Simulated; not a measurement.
# Tm2Co4, r2SCAN: a self-consistent calculation at fixed positions

Program: an electronic-structure code (development build), plane waves with its own PAW datasets. The cell is a known structure type with other elements put in, at an estimated volume. It was generated, and needn't be a real material.

## Input

Lengths are in Å, energies in eV and positions fractional. Keys for the starting density, mixing and convergence are left out.

```yaml
crystal:
  lattice:
    - [0.0, 3.548565, 3.548565]
    - [3.548565, 0.0, 3.548565]
    - [3.548565, 3.548565, 0.0]
  atoms:
    - { symbol: Tm, position: [0.0, 0.0, 0.0] }
    - { symbol: Tm, position: [0.25, 0.25, 0.25] }
    - { symbol: Co, position: [0.625, 0.625, 0.625] }
    - { symbol: Co, position: [0.125, 0.625, 0.625] }
    - { symbol: Co, position: [0.625, 0.625, 0.125] }
    - { symbol: Co, position: [0.625, 0.125, 0.625] }
kpoints:
  mp_grid: { grid: [5, 5, 5], shift: [0.0, 0.0, 0.0] }
magnetization:
  spin_polarized: false
scf:
  occupations: { method: fermi_dirac }
  lower_state_search: standard
hamiltonian:
  pseudopotentials: { kind: paw }
  xc: r2scan
basis:
  ecutwfc: 500
```

## Result

- Free energy: -46369.2863 eV per cell, -7728.2144 eV per atom (its zero depends on the PAW datasets)
- Energy extrapolated to zero smearing: -46368.8368 eV per cell
- Valence electrons: 114
- k-points at the start of the run: 63 (the crystal's symmetry wasn't imposed)
- Spin: not polarised

Electrons near each atom are the smooth valence density's integral over a sphere (radii in Å: Tm 1.40, Co 1.39). The spheres may overlap, only waves up to 11 Å⁻¹ are summed, and the values aren't ionic charges.

| Atom | Electrons |
|---|---|
| Tm 1 | 20.96 |
| Tm 2 | 20.96 |
| Co 3 | 16.75 |
| Co 4 | 16.75 |
| Co 5 | 16.75 |
| Co 6 | 16.75 |

Long-wave Fourier components of the smooth valence density, as its integral over the cell times exp(-iG·r), in electrons:

| h k l | d, Å | Re | Im |
|---|---|---|---|
| 1 1 1 | 4.098 | -2.00 | -2.00 |
| 0 0 1 | 4.098 | -2.00 | 2.00 |
| 0 1 0 | 4.098 | -2.00 | 2.00 |
| 1 0 0 | 4.098 | -2.00 | 2.00 |
| 1 2 1 | 2.509 | 28.0 | 0.00 |
| 2 1 1 | 2.509 | 28.0 | 0.00 |
| 0 1 -1 | 2.509 | 28.0 | 0.00 |
| 1 0 -1 | 2.509 | 28.0 | 0.00 |
| 1 1 2 | 2.509 | 28.0 | 0.00 |
| 1 -1 0 | 2.509 | 28.0 | 0.00 |
| 1 2 2 | 2.140 | 26.7 | -26.7 |
| 2 1 2 | 2.140 | 26.7 | -26.7 |
| 0 2 1 | 2.140 | 26.7 | 26.7 |
| 2 0 1 | 2.140 | 26.7 | 26.7 |

This state isn't known to be the ground state.
